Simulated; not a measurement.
# Ni5ErLa2S2F2, PBE: a self-consistent calculation at fixed positions

Program: an electronic-structure code (development build), plane waves with its own PAW datasets. The cell is a stack of two films. It was generated, and needn't be a real material.

## Input

Lengths are in Å, energies in eV and positions fractional. Keys for the starting density, mixing and convergence are left out.

```yaml
crystal:
  lattice:
    - [4.443648, 0.065281, -0.042078]
    - [-0.058752, -4.060736, 0.001503]
    - [-0.114337, -0.004539, 11.987387]
  atoms:
    - { symbol: Ni, position: [0.75405, 0.661345, 0.190157] }
    - { symbol: Ni, position: [0.250549, 0.658121, 0.061907] }
    - { symbol: Er, position: [0.265551, 0.662509, 0.318793] }
    - { symbol: Ni, position: [0.744819, 0.164513, 0.311731] }
    - { symbol: Ni, position: [0.014292, 0.154825, 0.121388] }
    - { symbol: Ni, position: [0.5055, 0.15082, 0.128593] }
    - { symbol: La, position: [0.603326, 0.215112, 0.814901] }
    - { symbol: La, position: [0.101671, 0.698288, 0.561622] }
    - { symbol: S, position: [0.604742, 0.185142, 0.509923] }
    - { symbol: S, position: [0.112165, 0.727195, 0.872254] }
    - { symbol: F, position: [0.61981, 0.71232, 0.688169] }
    - { symbol: F, position: [0.099447, 0.203517, 0.698444] }
kpoints:
  mp_grid: { grid: [4, 5, 2], shift: [0.5, 0.5, 0.0] }
magnetization:
  spin_polarized: false
scf:
  occupations: { method: fermi_dirac }
  lower_state_search: "off"
hamiltonian:
  pseudopotentials: { kind: paw }
  xc: pbe
basis:
  ecutwfc: 420
```

## Result

- Free energy: -57215.4531 eV per cell, -4767.9544 eV per atom (its zero depends on the PAW datasets)
- Energy extrapolated to zero smearing: -57215.0260 eV per cell
- Valence electrons: 160
- k-points at the start of the run: 20
- Spin: not polarised

Electrons near each atom are the smooth valence density's integral over a sphere (radii in Å: Ni 1.38, Er 1.40, La 1.40, S 1.32, F 0.96). The spheres may overlap, only waves up to 11 Å⁻¹ are summed, and the values aren't ionic charges.

| Atom | Electrons |
|---|---|
| Ni 1 | 17.77 |
| Ni 2 | 17.60 |
| Er 3 | 20.08 |
| Ni 4 | 17.59 |
| Ni 5 | 17.81 |
| Ni 6 | 17.90 |
| La 7 | 8.06 |
| La 8 | 8.16 |
| S 9 | 5.33 |
| S 10 | 5.34 |
| F 11 | 6.71 |
| F 12 | 6.70 |

Long-wave Fourier components of the smooth valence density, as its integral over the cell times exp(-iG·r), in electrons:

| h k l | d, Å | Re | Im |
|---|---|---|---|
| 0 0 1 | 11.986 | 20.3 | -53.2 |
| 0 0 2 | 5.993 | -29.8 | -34.0 |
| 1 0 0 | 4.442 | -1.42 | -2.27 |
| 1 0 -1 | 4.191 | -5.54 | -9.88 |
| 1 0 1 | 4.139 | 6.20 | -5.57 |
| 0 1 0 | 4.059 | 0.69 | 2.46 |
| 0 0 3 | 3.995 | -2.82 | -17.4 |
| 0 1 1 | 3.845 | 3.54 | -4.08 |
| 0 1 -1 | 3.845 | 1.86 | -3.31 |
| 1 0 -2 | 3.601 | 4.96 | -19.2 |
| 1 0 2 | 3.536 | 4.21 | -27.8 |
| 0 1 2 | 3.361 | -5.52 | -2.06 |
| 0 1 -2 | 3.360 | 3.76 | 9.26 |
| 1 -1 0 | 3.041 | -25.2 | 13.5 |

This state isn't known to be the ground state.
